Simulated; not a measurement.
# Cu2P4Ho2, PBE: a self-consistent calculation at fixed positions

Program: an electronic-structure code (development build), plane waves with its own PAW datasets. The cell is strained, with displaced atoms. It was generated, and needn't be a real material.

## Input

Lengths are in Å, energies in eV and positions fractional. Keys for the starting density, mixing and convergence are left out.

```yaml
crystal:
  lattice:
    - [2.624972, 2.647896, 0.022632]
    - [2.627692, -2.6506, 0.012679]
    - [-0.064589, -0.018095, -9.601713]
  atoms:
    - { symbol: Cu, position: [0.242246, 0.258868, 0.493494], spin: 1.0 }
    - { symbol: Cu, position: [0.760022, 0.751874, 0.499288], spin: -1.0 }
    - { symbol: P, position: [0.245668, 0.256724, 0.991345] }
    - { symbol: P, position: [0.755237, 0.742399, 0.00388] }
    - { symbol: Ho, position: [0.252547, 0.75205, 0.761248], spin: 4.0 }
    - { symbol: Ho, position: [0.751318, 0.241694, 0.230241], spin: -4.0 }
    - { symbol: P, position: [0.251584, 0.742755, 0.332922] }
    - { symbol: P, position: [0.763665, 0.265645, 0.659916] }
kpoints:
  mp_grid: { grid: [5, 5, 2], shift: [0.0, 0.0, 0.0] }
magnetization:
  spin_polarized: true
scf:
  occupations: { method: fermi_dirac }
hamiltonian:
  pseudopotentials: { kind: paw }
  xc: pbe
basis:
  ecutwfc: 420
```

## Result

- Free energy: -38918.1496 eV per cell, -4864.7687 eV per atom (its zero depends on the PAW datasets)
- Energy extrapolated to zero smearing: -38918.0593 eV per cell
- Valence electrons: 100
- k-points at the start of the run: 26
- Spin: collinear
- Total spin moment of the cell: about 0.0 μB

Electrons near each atom are the smooth valence density's integral over a sphere (radii in Å: Cu 1.40, P 1.39, Ho 1.40). The spheres may overlap, only waves up to 11 Å⁻¹ are summed, and the values aren't ionic charges. The spin moments are the program's own, from other spheres that don't overlap.

| Atom | Electrons | Spin moment, μB |
|---|---|---|
| Cu 1 | 18.88 | 0.00 |
| Cu 2 | 18.88 | 0.00 |
| P 3 | 4.47 | 0.00 |
| P 4 | 4.47 | 0.00 |
| Ho 5 | 19.01 | 3.73 |
| Ho 6 | 19.01 | -3.74 |
| P 7 | 4.75 | -0.01 |
| P 8 | 4.76 | 0.01 |

Long-wave Fourier components of the smooth valence density, as its integral over the cell times exp(-iG·r), in electrons:

| h k l | d, Å | Re | Im |
|---|---|---|---|
| 0 0 1 | 9.601 | -28.6 | -0.70 |
| 0 0 2 | 4.801 | 3.63 | -0.21 |
| 0 1 0 | 3.732 | -0.32 | 0.05 |
| 1 0 0 | 3.728 | 2.02 | -0.02 |
| 1 0 -1 | 3.490 | -26.7 | 0.90 |
| 0 1 -1 | 3.487 | 26.5 | -0.08 |
| 0 1 1 | 3.470 | -24.9 | -1.39 |
| 1 0 1 | 3.461 | 23.2 | 0.51 |
| 0 0 3 | 3.200 | -30.0 | -2.24 |
| 1 0 -2 | 2.962 | -7.82 | 0.61 |
| 0 1 -2 | 2.956 | 5.37 | -0.23 |
| 0 1 2 | 2.937 | -8.32 | -0.48 |
| 1 0 2 | 2.927 | 11.2 | 0.32 |
| 1 -1 0 | 2.649 | 2.79 | 1.55 |

This state isn't known to be the ground state. An open f shell has many self-consistent states, and a run often ends in a higher one.
